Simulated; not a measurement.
# Pt2F12Zn2, r2SCAN: a self-consistent calculation at fixed positions

Program: an electronic-structure code (development build), plane waves with its own PAW datasets. The cell is strained, with displaced atoms. It was generated, and needn't be a real material.

## Input

Lengths are in Å, energies in eV and positions fractional. Keys for the starting density, mixing and convergence are left out.

```yaml
crystal:
  lattice:
    - [7.450465, 4.225057, -0.02924]
    - [-2.502892, 4.258665, 0.020274]
    - [-0.013199, -2.825076, 4.551908]
  atoms:
    - { symbol: Pt, position: [0.013719, 0.056763, 0.006196] }
    - { symbol: Pt, position: [0.524644, 0.496214, 0.029487] }
    - { symbol: F, position: [0.138432, 0.722955, 0.741149] }
    - { symbol: F, position: [0.597006, 0.242398, 0.724788] }
    - { symbol: F, position: [0.396595, 0.647779, 0.675297] }
    - { symbol: F, position: [0.931716, 0.123947, 0.740355] }
    - { symbol: F, position: [0.351729, 0.199739, 0.74451] }
    - { symbol: F, position: [0.790875, 0.663718, 0.689241] }
    - { symbol: F, position: [0.372217, 0.759081, 0.253186] }
    - { symbol: F, position: [0.872474, 0.221073, 0.248808] }
    - { symbol: F, position: [0.05006, 0.892754, 0.275405] }
    - { symbol: F, position: [0.582847, 0.335624, 0.278625] }
    - { symbol: F, position: [0.18984, 0.334246, 0.266556] }
    - { symbol: F, position: [0.691385, 0.841971, 0.341542] }
    - { symbol: Zn, position: [0.237436, 0.790362, 0.530325] }
    - { symbol: Zn, position: [0.733997, 0.241198, 0.50849] }
kpoints:
  mp_grid: { grid: [3, 4, 4], shift: [0.5, 0.0, 0.0] }
magnetization:
  spin_polarized: false
scf:
  occupations: { method: gaussian, width: 0.0431 }
  lower_state_search: "off"
hamiltonian:
  pseudopotentials: { kind: paw }
  xc: r2scan
basis:
  ecutwfc: 500
```

## Result

- Free energy: -41428.6355 eV per cell, -2589.2897 eV per atom (its zero depends on the PAW datasets)
- Energy extrapolated to zero smearing: -41428.6355 eV per cell
- Valence electrons: 144
- k-points at the start of the run: 26
- Spin: not polarised

Electrons near each atom are the smooth valence density's integral over a sphere (radii in Å: Pt 1.40, F 0.96, Zn 1.40). The spheres may overlap, only waves up to 11 Å⁻¹ are summed, and the values aren't ionic charges.

| Atom | Electrons |
|---|---|
| Pt 1 | 18.59 |
| Pt 2 | 17.72 |
| F 3 | 6.78 |
| F 4 | 6.87 |
| F 5 | 6.79 |
| F 6 | 7.16 |
| F 7 | 6.84 |
| F 8 | 6.73 |
| F 9 | 6.70 |
| F 10 | 6.76 |
| F 11 | 6.80 |
| F 12 | 6.90 |
| F 13 | 6.84 |
| F 14 | 6.84 |
| Zn 15 | 13.04 |
| Zn 16 | 13.05 |

Long-wave Fourier components of the smooth valence density, as the integral over the cell of the density times exp(-iG·r), in electrons:

| h k l | d, Å | Re | Im |
|---|---|---|---|
| 1 0 0 | 8.157 | -2.24 | 0.88 |
| 1 0 -1 | 4.623 | 0.41 | -1.77 |
| 0 0 1 | 4.557 | -5.63 | -0.67 |
| 0 1 0 | 4.357 | 4.13 | -6.56 |
| 0 1 -1 | 4.328 | 0.32 | -8.56 |
| 1 -1 0 | 4.121 | 10.6 | -0.32 |
| 2 0 0 | 4.078 | 4.86 | -6.80 |
| 1 1 -1 | 4.054 | 14.3 | -5.37 |
| 2 0 -1 | 3.640 | 54.4 | 2.84 |
| 1 -1 1 | 3.627 | 49.9 | -3.28 |
| 1 1 0 | 3.615 | 55.8 | -1.45 |
| 1 0 1 | 3.545 | 6.60 | -3.77 |
| 2 -1 0 | 3.241 | 4.95 | 13.4 |
| 2 1 -1 | 3.189 | -5.16 | -4.83 |

This state isn't known to be the ground state.
